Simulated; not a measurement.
# Fe3Si, a composed functional: a self-consistent calculation at fixed positions

Program: an electronic-structure code (development build), plane waves with its own PAW datasets. The cell matches entry 9015110 of the Crystallography Open Database, at 0.983 times its volume per atom.

## Input

Lengths are in Å, energies in eV and positions fractional. Keys for the starting density, mixing and convergence are left out.

```yaml
crystal:
  lattice:
    - [0.0, 2.811029, 2.811029]
    - [2.811029, 0.0, 2.811029]
    - [2.811029, 2.811029, 0.0]
  atoms:
    - { symbol: Fe, position: [0.5, 0.5, 0.5] }
    - { symbol: Fe, position: [0.25, 0.25, 0.25] }
    - { symbol: Fe, position: [0.75, 0.75, 0.75] }
    - { symbol: Si, position: [0.0, 0.0, 0.0] }
kpoints:
  mp_grid: { grid: [3, 3, 3], shift: [0, 0, 0] }
magnetization:
  spin_polarized: false
scf:
  occupations: { method: fermi_dirac }
hamiltonian:
  pseudopotentials: { kind: paw }
  xc:
    exchange: hjs_pbesol
    correlation: pbesol
    exx: { coeff: 0.348, omega: 0.153 }
basis:
  ecutwfc: 420
```

## Result

The hybrid ran on the mesh above. Its free energy and density were then corrected to a 6×6×6 mesh, by adding the change that a PBEsol run showed between the two meshes.

- Free energy: -14002.9661 eV per cell, -3500.7415 eV per atom (its zero depends on the PAW datasets)
- Valence electrons: 52
- k-points at the start of the run: 4
- Spin: not polarised

Electrons near each atom are the smooth valence density's integral over a sphere (radii in Å: Fe 1.40, Si 1.40). The spheres may overlap, only waves up to 11 Å⁻¹ are summed, and the values aren't ionic charges.

| Atom | Electrons |
|---|---|
| Fe 1 | 16.09 |
| Fe 2 | 16.28 |
| Fe 3 | 16.28 |
| Si 4 | 3.83 |

Long-wave Fourier components of the smooth valence density, as its integral over the cell times exp(-iG·r), in electrons:

| h k l | d, Å | Re | Im |
|---|---|---|---|
| 0 0 1 | 3.246 | -10.6 | 0.00 |
| 0 1 0 | 3.246 | -10.6 | 0.00 |
| 1 0 0 | 3.246 | -10.6 | 0.00 |
| 1 1 1 | 3.246 | -10.6 | 0.00 |
| 0 1 1 | 2.811 | -10.2 | 0.00 |
| 1 0 1 | 2.811 | -10.2 | 0.00 |
| 1 1 0 | 2.811 | -10.2 | 0.00 |
| 1 2 1 | 1.988 | 24.8 | 0.00 |
| 2 1 1 | 1.988 | 24.8 | 0.00 |
| 0 1 -1 | 1.988 | 24.8 | 0.00 |
| 1 0 -1 | 1.988 | 24.8 | 0.00 |
| 1 1 2 | 1.988 | 24.8 | 0.00 |
| 1 -1 0 | 1.988 | 24.8 | 0.00 |
| 0 1 2 | 1.695 | -7.16 | 0.00 |

This state isn't known to be the ground state.
